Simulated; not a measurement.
# C2SnH8, r2SCAN: a self-consistent calculation at fixed positions

Program: an electronic-structure code (development build), plane waves with its own PAW datasets. The system is an isolated atom, molecule or cluster in a periodic box.

## Input

Lengths are in Å, energies in eV and positions fractional. Keys for the starting density, mixing and convergence are left out.

```yaml
crystal:
  lattice:
    - [15.596642, 0.0, 0.0]
    - [0.0, 13.571424, 0.0]
    - [0.0, 0.0, 13.248778]
  atoms:
    - { symbol: C, position: [0.534548641, 0.54927301, 0.474131955] }
    - { symbol: C, position: [0.606746446, 0.494221499, 0.532892372] }
    - { symbol: Sn, position: [0.41459738, 0.466200521, 0.485219132] }
    - { symbol: H, position: [0.555572214, 0.550317632, 0.394289841] }
    - { symbol: H, position: [0.529662449, 0.616741855, 0.507810263] }
    - { symbol: H, position: [0.666507765, 0.527581839, 0.527409474] }
    - { symbol: H, position: [0.613624373, 0.411528082, 0.497312738] }
    - { symbol: H, position: [0.589116732, 0.487238698, 0.607408392] }
    - { symbol: H, position: [0.410078138, 0.383258145, 0.392591608] }
    - { symbol: H, position: [0.333492235, 0.544289676, 0.476795762] }
    - { symbol: H, position: [0.412071017, 0.406792951, 0.604169204] }
kpoints:
  mp_grid: { grid: [1, 1, 1], shift: [0.0, 0.0, 0.0] }
magnetization:
  spin_polarized: false
scf:
  occupations: { method: methfessel_paxton, width: 0.0101 }
  lower_state_search: "off"
hamiltonian:
  pseudopotentials: { kind: paw }
  xc: r2scan
basis:
  ecutwfc: 500
```

## Result

- Free energy: -6668.7116 eV per cell, -606.2465 eV per atom (its zero depends on the PAW datasets)
- Energy extrapolated to zero smearing: -6668.7116 eV per cell
- Valence electrons: 30
- k-points at the start of the run: 1
- Spin: not polarised

Electrons near each atom are the smooth valence density's integral over a sphere (radii in Å: C 1.06, Sn 1.40, H 0.66). The spheres may overlap, only waves up to 11 Å⁻¹ are summed, and the values aren't ionic charges.

| Atom | Electrons |
|---|---|
| C 1 | 4.45 |
| C 2 | 4.59 |
| Sn 3 | 12.62 |
| H 4 | 0.86 |
| H 5 | 0.97 |
| H 6 | 0.95 |
| H 7 | 0.75 |
| H 8 | 0.97 |
| H 9 | 0.68 |
| H 10 | 0.69 |
| H 11 | 0.64 |

Long-wave Fourier components of the smooth valence density, as its integral over the cell times exp(-iG·r), in electrons:

| h k l | d, Å | Re | Im |
|---|---|---|---|
| 1 0 0 | 15.597 | -24.7 | -3.09 |
| 0 1 0 | 13.571 | -27.7 | -2.24 |
| 0 0 1 | 13.249 | -28.1 | -1.03 |
| 1 1 0 | 10.238 | 20.9 | 4.49 |
| 1 -1 0 | 10.238 | 24.8 | 1.04 |
| 1 0 1 | 10.097 | 21.8 | 3.99 |
| 1 0 -1 | 10.097 | 24.5 | 1.90 |
| 0 1 1 | 9.480 | 26.1 | 2.79 |
| 0 1 -1 | 9.480 | 25.9 | 1.09 |
| 1 1 1 | 8.101 | -18.5 | -4.81 |
| 1 1 -1 | 8.101 | -20.8 | -3.52 |
| 1 -1 1 | 8.101 | -21.8 | -2.34 |
| 1 -1 -1 | 8.101 | -24.6 | -0.06 |
| 2 0 0 | 7.798 | 12.2 | 5.01 |

This state isn't known to be the ground state.
